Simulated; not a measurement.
# Bi4Th2, ωPBEh: a self-consistent calculation at fixed positions

Program: an electronic-structure code (development build), plane waves with its own PAW datasets. The cell matches entry 9008341 of the Crystallography Open Database, at 1.031 times its volume per atom.

## Input

Lengths are in Å, energies in eV and positions fractional. Keys for the starting density, mixing and convergence are left out.

```yaml
crystal:
  lattice:
    - [4.537531, 0.0, 0.0]
    - [0.0, 4.537531, 0.0]
    - [0.0, 0.0, 9.392244]
  atoms:
    - { symbol: Bi, position: [0.0, 0.0, 0.0] }
    - { symbol: Bi, position: [0.5, 0.5, 0.0] }
    - { symbol: Bi, position: [0.5, 0.0, 0.63] }
    - { symbol: Bi, position: [0.0, 0.5, 0.37] }
    - { symbol: Th, position: [0.5, 0.0, 0.28] }
    - { symbol: Th, position: [0.0, 0.5, 0.72] }
kpoints:
  mp_grid: { grid: [3, 3, 1], shift: [0, 0, 0] }
magnetization:
  spin_polarized: false
scf:
  occupations: { method: methfessel_paxton, width: 0.0127 }
hamiltonian:
  pseudopotentials: { kind: paw }
  xc: wpbeh
basis:
  ecutwfc: 420
```

## Result

The hybrid ran on the mesh above. Its free energy and density were then corrected to a 4×4×2 mesh, by adding the change that a PBE run showed between the two meshes.

- Free energy: -75998.6300 eV per cell, -12666.4383 eV per atom (its zero depends on the PAW datasets)
- Valence electrons: 84
- k-points at the start of the run: 3
- Spin: not polarised

Electrons near each atom are the smooth valence density's integral over a sphere (radii in Å: Bi 1.40, Th 1.40). The spheres may overlap, only waves up to 11 Å⁻¹ are summed, and the values aren't ionic charges.

| Atom | Electrons |
|---|---|
| Bi 1 | 12.89 |
| Bi 2 | 12.89 |
| Bi 3 | 13.01 |
| Bi 4 | 13.01 |
| Th 5 | 8.39 |
| Th 6 | 8.39 |

Long-wave Fourier components of the smooth valence density, as its integral over the cell times exp(-iG·r), in electrons:

| h k l | d, Å | Re | Im |
|---|---|---|---|
| 0 0 1 | 9.392 | 4.73 | 0.00 |
| 0 0 2 | 4.696 | 7.72 | 0.00 |
| 0 1 1 | 4.086 | 0.00 | 3.25 |
| 0 1 -1 | 4.086 | 0.00 | -3.25 |
| 1 0 1 | 4.086 | 0.00 | -3.25 |
| 1 0 -1 | 4.086 | 0.00 | 3.25 |
| 0 1 2 | 3.263 | 0.00 | -14.1 |
| 0 1 -2 | 3.263 | 0.00 | 14.1 |
| 1 0 2 | 3.263 | 0.00 | 14.1 |
| 1 0 -2 | 3.263 | 0.00 | -14.1 |
| 1 1 0 | 3.208 | -8.41 | 0.00 |
| 1 -1 0 | 3.208 | -8.41 | 0.00 |
| 0 0 3 | 3.131 | 33.3 | 0.00 |
| 1 1 1 | 3.036 | 28.4 | 0.00 |

This state isn't known to be the ground state.
